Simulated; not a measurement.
# O4F4In4, PBE: a self-consistent calculation at fixed positions

Program: an electronic-structure code (development build), plane waves with its own PAW datasets. The cell is a slab in vacuum. It was generated, and needn't be a real material.

## Input

Lengths are in Å, energies in eV and positions fractional. Keys for the starting density, mixing and convergence are left out.

```yaml
crystal:
  lattice:
    - [5.563772, 0.0, 0.0]
    - [2.266217, -5.866096, 0.0]
    - [0.0, 0.0, 20.77613578]
  atoms:
    - { symbol: O, position: [0.71032, 0.59417, 0.42199298] }
    - { symbol: O, position: [0.872695, 0.187325, 0.48337405] }
    - { symbol: O, position: [0.134971, 0.595794, 0.42603784] }
    - { symbol: O, position: [0.65657, 0.358319, 0.59087676] }
    - { symbol: F, position: [0.244372, 0.305185, 0.53245513] }
    - { symbol: F, position: [0.76995, 0.706363, 0.53827277] }
    - { symbol: F, position: [0.241956, 0.774412, 0.54539467] }
    - { symbol: F, position: [0.434939, 0.071242, 0.42920733] }
    - { symbol: In, position: [0.523674, 0.432966, 0.49780023] }
    - { symbol: In, position: [0.032427, 0.282024, 0.40912324] }
    - { symbol: In, position: [0.00272, 0.070847, 0.57651661] }
    - { symbol: In, position: [0.809469, 0.852219, 0.43998609] }
kpoints:
  mp_grid: { grid: [4, 3, 1], shift: [0.0, 0.0, 0.0] }
magnetization:
  spin_polarized: false
scf:
  occupations: { method: fermi_dirac }
  lower_state_search: "off"
hamiltonian:
  pseudopotentials: { kind: paw }
  xc: pbe
efield:
  axis: 3
  dipole_correction: true
basis:
  ecutwfc: 420
```

## Result

- Free energy: -27887.9926 eV per cell, -2323.9994 eV per atom (its zero depends on the PAW datasets)
- Energy extrapolated to zero smearing: -27887.9302 eV per cell
- Valence electrons: 104
- k-points at the start of the run: 7
- Spin: not polarised

Electrons near each atom are the smooth valence density's integral over a sphere (radii in Å: O 0.95, F 0.96, In 1.40). The spheres may overlap, only waves up to 11 Å⁻¹ are summed, and the values aren't ionic charges.

| Atom | Electrons |
|---|---|
| O 1 | 5.65 |
| O 2 | 5.75 |
| O 3 | 5.57 |
| O 4 | 5.49 |
| F 5 | 6.67 |
| F 6 | 6.62 |
| F 7 | 6.69 |
| F 8 | 6.71 |
| In 9 | 11.52 |
| In 10 | 11.53 |
| In 11 | 11.44 |
| In 12 | 11.81 |

Long-wave Fourier components of the smooth valence density, as its integral over the cell times exp(-iG·r), in electrons:

| h k l | d, Å | Re | Im |
|---|---|---|---|
| 0 0 1 | 20.776 | -95.0 | -6.67 |
| 0 0 2 | 10.388 | 70.8 | 10.9 |
| 0 0 3 | 6.925 | -38.9 | -11.3 |
| 0 1 0 | 5.866 | -4.16 | -10.2 |
| 0 1 1 | 5.645 | 5.22 | 10.8 |
| 0 1 -1 | 5.645 | 3.03 | 6.23 |
| 0 0 4 | 5.194 | 7.89 | 7.77 |
| 1 0 0 | 5.190 | 12.2 | 9.63 |
| 0 1 2 | 5.108 | -6.07 | -8.06 |
| 0 1 -2 | 5.108 | -2.24 | -0.89 |
| 1 0 1 | 5.035 | -8.53 | -10.8 |
| 1 0 -1 | 5.035 | -11.3 | -6.56 |
| 1 1 0 | 4.850 | 4.66 | -4.07 |
| 1 1 1 | 4.723 | -4.25 | 15.8 |

This state isn't known to be the ground state.
